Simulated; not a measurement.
# Fe2Na2I6B2, LDA: a self-consistent calculation at fixed positions

Program: an electronic-structure code (development build), plane waves with its own PAW datasets. The cell is a known structure type with other elements put in, then strained and with its atoms displaced. It was generated, and needn't be a real material.

## Input

Lengths are in Å, energies in eV and positions fractional. Keys for the starting density, mixing and convergence are left out.

```yaml
crystal:
  lattice:
    - [6.992907, -0.011484, -0.010531]
    - [3.506534, -6.129398, -0.017577]
    - [1.310254, -0.01738, -7.624162]
  atoms:
    - { symbol: Fe, position: [0.002914, 0.999957, 0.019873] }
    - { symbol: Fe, position: [0.995577, 0.020063, 0.511912] }
    - { symbol: Na, position: [0.314151, 0.363297, 0.735347] }
    - { symbol: Na, position: [0.667551, 0.685531, 0.271591] }
    - { symbol: I, position: [0.797026, 0.862998, 0.818022] }
    - { symbol: I, position: [0.3472, 0.827182, 0.692635] }
    - { symbol: I, position: [0.147838, 0.188782, 0.213028] }
    - { symbol: I, position: [0.634329, 0.165015, 0.287479] }
    - { symbol: I, position: [0.81854, 0.366398, 0.736248] }
    - { symbol: I, position: [0.162072, 0.655638, 0.259039] }
    - { symbol: B, position: [0.649553, 0.658566, 0.75635] }
    - { symbol: B, position: [0.327252, 0.343371, 0.248586] }
kpoints:
  mp_grid: { grid: [3, 3, 3], shift: [0.0, 0.0, 0.0] }
magnetization:
  spin_polarized: false
scf:
  occupations: { method: fermi_dirac }
  lower_state_search: "off"
hamiltonian:
  pseudopotentials: { kind: paw }
  xc: lda
basis:
  ecutwfc: 420
```

## Result

- Free energy: -56197.0301 eV per cell, -4683.0858 eV per atom (its zero depends on the PAW datasets)
- Energy extrapolated to zero smearing: -56196.7444 eV per cell
- Valence electrons: 158
- k-points at the start of the run: 14
- Spin: not polarised

Electrons near each atom are the smooth valence density's integral over a sphere (radii in Å: Fe 1.40, Na 1.40, I 1.40, B 1.15). The spheres may overlap, only waves up to 11 Å⁻¹ are summed, and the values aren't ionic charges.

| Atom | Electrons |
|---|---|
| Fe 1 | 15.35 |
| Fe 2 | 15.35 |
| Na 3 | 8.12 |
| Na 4 | 8.14 |
| I 5 | 15.13 |
| I 6 | 15.31 |
| I 7 | 15.24 |
| I 8 | 15.33 |
| I 9 | 15.47 |
| I 10 | 15.35 |
| B 11 | 3.51 |
| B 12 | 3.50 |

Long-wave Fourier components of the smooth valence density, as its integral over the cell times exp(-iG·r), in electrons:

| h k l | d, Å | Re | Im |
|---|---|---|---|
| 0 0 1 | 7.622 | -3.11 | -2.29 |
| 0 1 0 | 6.124 | 29.5 | -1.37 |
| 1 1 0 | 6.012 | 26.3 | -0.35 |
| 1 0 0 | 5.998 | 28.2 | 1.61 |
| 1 1 1 | 5.110 | 10.8 | 7.68 |
| 1 0 1 | 5.091 | -8.45 | -1.33 |
| 0 1 1 | 4.783 | -10.7 | -0.32 |
| 0 1 -1 | 4.764 | 16.7 | 3.31 |
| 1 0 -1 | 4.410 | 23.0 | 7.38 |
| 1 1 -1 | 4.408 | -24.3 | 2.27 |
| 0 0 2 | 3.811 | -54.4 | -3.85 |
| 1 2 0 | 3.516 | 19.3 | 1.35 |
| 1 -1 0 | 3.508 | 18.3 | 8.66 |
| 1 1 2 | 3.464 | 2.49 | -11.4 |

This state isn't known to be the ground state.
